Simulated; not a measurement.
# As2CaZn2, r2SCAN: a self-consistent calculation at fixed positions

Program: an electronic-structure code (development build), plane waves with its own PAW datasets. The cell is strained, with displaced atoms. It was generated, and needn't be a real material.

## Input

Lengths are in Å, energies in eV and positions fractional. Keys for the starting density, mixing and convergence are left out.

```yaml
crystal:
  lattice:
    - [4.128697, 0.047213, 0.015556]
    - [-2.023461, 3.604327, -0.041861]
    - [0.0262, -0.066286, 7.011731]
  atoms:
    - { symbol: As, position: [0.256211, 0.629188, 0.265426] }
    - { symbol: As, position: [0.786617, 0.381098, 0.716601] }
    - { symbol: Ca, position: [0.987069, 0.920835, 0.992774] }
    - { symbol: Zn, position: [0.31074, 0.69777, 0.594743] }
    - { symbol: Zn, position: [0.690249, 0.35098, 0.413789] }
kpoints:
  mp_grid: { grid: [5, 5, 3], shift: [0.5, 0.0, 0.5] }
magnetization:
  spin_polarized: false
scf:
  occupations: { method: gaussian, width: 0.2162 }
  lower_state_search: "off"
hamiltonian:
  pseudopotentials: { kind: paw }
  xc: r2scan
basis:
  ecutwfc: 500
```

## Result

- Free energy: -18204.0513 eV per cell, -3640.8103 eV per atom (its zero depends on the PAW datasets)
- Energy extrapolated to zero smearing: -18204.0513 eV per cell
- Valence electrons: 64
- k-points at the start of the run: 38
- Spin: not polarised

Electrons near each atom are the smooth valence density's integral over a sphere (radii in Å: As 1.40, Ca 1.40, Zn 1.40). The spheres may overlap, only waves up to 11 Å⁻¹ are summed, and the values aren't ionic charges.

| Atom | Electrons |
|---|---|
| As 1 | 14.34 |
| As 2 | 14.66 |
| Ca 3 | 8.42 |
| Zn 4 | 11.71 |
| Zn 5 | 11.65 |

Long-wave Fourier components of the smooth valence density, as the integral over the cell of the density times exp(-iG·r), in electrons:

| h k l | d, Å | Re | Im |
|---|---|---|---|
| 0 0 1 | 7.011 | -14.2 | 0.63 |
| 0 1 0 | 3.627 | -19.0 | 4.90 |
| 1 0 0 | 3.623 | 1.78 | 0.28 |
| 1 -1 0 | 3.553 | -23.1 | -2.62 |
| 0 0 2 | 3.505 | -7.31 | -2.24 |
| 0 1 -1 | 3.247 | 7.98 | 1.87 |
| 1 0 -1 | 3.222 | 22.9 | -3.79 |
| 1 0 1 | 3.215 | -1.20 | 1.99 |
| 0 1 1 | 3.197 | 20.5 | 3.69 |
| 1 -1 1 | 3.190 | 23.7 | -2.54 |
| 1 -1 -1 | 3.149 | 10.8 | 2.00 |
| 0 1 -2 | 2.545 | 5.01 | 1.11 |
| 1 0 -2 | 2.523 | 8.49 | 2.18 |
| 1 0 2 | 2.516 | -6.79 | 1.59 |

This state isn't known to be the ground state.
